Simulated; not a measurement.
# BaCl2, a composed functional: a self-consistent calculation at fixed positions

Program: an electronic-structure code (development build), plane waves with its own PAW datasets. The cell is a known structure type with other elements put in, then strained and with its atoms displaced. It was generated, and needn't be a real material.

## Input

Lengths are in Å, energies in eV and positions fractional. Keys for the starting density, mixing and convergence are left out.

```yaml
crystal:
  lattice:
    - [0.00055, 3.543934, 3.54584]
    - [3.546006, -0.000119, 3.546509]
    - [3.546734, 3.545331, -0.000847]
  atoms:
    - { symbol: Ba, position: [0.072511, 0.940621, 0.982922] }
    - { symbol: Cl, position: [0.304285, 0.161895, 0.262484] }
    - { symbol: Cl, position: [0.6941, 0.798783, 0.788771] }
kpoints:
  mp_grid: { grid: [5, 5, 5], shift: [0.0, 0.0, 0.0] }
magnetization:
  spin_polarized: false
scf:
  occupations: { method: fermi_dirac, width: 0.0834 }
  lower_state_search: "off"
hamiltonian:
  pseudopotentials: { kind: paw }
  xc: { exchange: rpbe, correlation: pbe }
basis:
  ecutwfc: 420
```

## Result

- Free energy: -8132.2874 eV per cell, -2710.7625 eV per atom (its zero depends on the PAW datasets)
- Energy extrapolated to zero smearing: -8132.2874 eV per cell
- Valence electrons: 24
- k-points at the start of the run: 63
- Spin: not polarised

Electrons near each atom are the smooth valence density's integral over a sphere (radii in Å: Ba 1.40, Cl 1.28). The spheres may overlap, only waves up to 11 Å⁻¹ are summed, and the values aren't ionic charges.

| Atom | Electrons |
|---|---|
| Ba 1 | 7.45 |
| Cl 2 | 6.31 |
| Cl 3 | 6.36 |

Long-wave Fourier components of the smooth valence density, as the integral over the cell of the density times exp(-iG·r), in electrons:

| h k l | d, Å | Re | Im |
|---|---|---|---|
| 0 0 1 | 4.096 | 6.14 | 0.42 |
| 0 1 0 | 4.094 | 9.14 | 2.46 |
| 1 1 1 | 4.094 | 3.73 | 0.20 |
| 1 0 0 | 4.093 | 1.43 | -2.35 |
| 1 1 0 | 3.547 | -4.19 | -1.51 |
| 0 1 1 | 3.546 | -3.68 | 2.40 |
| 1 0 1 | 3.545 | -4.15 | -0.23 |
| 1 0 -1 | 2.508 | 6.65 | -0.41 |
| 0 1 -1 | 2.508 | 7.00 | 2.00 |
| 1 2 1 | 2.508 | 6.49 | 1.30 |
| 1 1 2 | 2.507 | 7.29 | -0.68 |
| 2 1 1 | 2.507 | 7.22 | -1.06 |
| 1 -1 0 | 2.506 | 5.31 | -2.14 |
| 1 1 -1 | 2.139 | 1.33 | -0.21 |

This state isn't known to be the ground state.
